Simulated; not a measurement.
# Ho2Cl2F4H4, PBE: a self-consistent calculation at fixed positions

Program: an electronic-structure code (development build), plane waves with its own PAW datasets. The cell is a known structure type with other elements put in, at an estimated volume. It was generated, and needn't be a real material.

## Input

Lengths are in Å, energies in eV and positions fractional. Keys for the starting density, mixing and convergence are left out.

```yaml
crystal:
  lattice:
    - [6.311776, 0.0, 0.0]
    - [0.0, 3.679753, 0.0]
    - [-1.970675, 0.0, 6.425336]
  atoms:
    - { symbol: Ho, position: [0.28667, 0.25, 0.11399] }
    - { symbol: Ho, position: [0.71333, 0.75, 0.88601] }
    - { symbol: Cl, position: [0.233, 0.75, 0.4283] }
    - { symbol: Cl, position: [0.767, 0.25, 0.5717] }
    - { symbol: F, position: [0.1046, 0.75, 0.9101] }
    - { symbol: F, position: [0.8954, 0.25, 0.0899] }
    - { symbol: H, position: [0.1276, 0.75, 0.7698] }
    - { symbol: H, position: [0.8724, 0.25, 0.2302] }
    - { symbol: F, position: [0.5498, 0.75, 0.163] }
    - { symbol: F, position: [0.4502, 0.25, 0.837] }
    - { symbol: H, position: [0.6611, 0.75, 0.303] }
    - { symbol: H, position: [0.3389, 0.25, 0.697] }
kpoints:
  mp_grid: { grid: [3, 5, 3], shift: [0.5, 0.5, 0.0] }
magnetization:
  spin_polarized: false
scf:
  occupations: { method: fermi_dirac }
  lower_state_search: "off"
hamiltonian:
  pseudopotentials: { kind: paw }
  xc: pbe
basis:
  ecutwfc: 420
```

## Result

- Free energy: -28093.3184 eV per cell, -2341.1099 eV per atom (its zero depends on the PAW datasets)
- Energy extrapolated to zero smearing: -28092.6211 eV per cell
- Valence electrons: 88
- k-points at the start of the run: 15
- Spin: not polarised

Electrons near each atom are the smooth valence density's integral over a sphere (radii in Å: Ho 1.40, Cl 1.28, F 0.96, H 0.66). The spheres may overlap, only waves up to 11 Å⁻¹ are summed, and the values aren't ionic charges.

| Atom | Electrons |
|---|---|
| Ho 1 | 19.14 |
| Ho 2 | 19.14 |
| Cl 3 | 6.22 |
| Cl 4 | 6.22 |
| F 5 | 6.86 |
| F 6 | 6.86 |
| H 7 | 0.94 |
| H 8 | 0.94 |
| F 9 | 6.85 |
| F 10 | 6.85 |
| H 11 | 0.92 |
| H 12 | 0.92 |

Long-wave Fourier components of the smooth valence density, as its integral over the cell times exp(-iG·r), in electrons:

| h k l | d, Å | Re | Im |
|---|---|---|---|
| 0 0 1 | 6.425 | 34.7 | 0.00 |
| 1 0 0 | 6.034 | -8.88 | 0.00 |
| 1 0 -1 | 5.230 | 13.1 | 0.00 |
| 1 0 1 | 3.869 | -19.4 | 0.00 |
| 1 0 -2 | 3.260 | 20.8 | 0.00 |
| 0 0 2 | 3.213 | 6.55 | 0.00 |
| 0 1 1 | 3.193 | -11.9 | 0.00 |
| 0 1 -1 | 3.193 | 11.9 | 0.00 |
| 1 1 0 | 3.142 | -16.8 | 0.00 |
| 1 -1 0 | 3.142 | 16.8 | 0.00 |
| 2 0 -1 | 3.103 | -13.3 | 0.00 |
| 2 0 0 | 3.017 | -20.7 | 0.00 |
| 1 1 -1 | 3.010 | -12.4 | 0.00 |
| 1 -1 -1 | 3.010 | 12.4 | 0.00 |

This state isn't known to be the ground state.
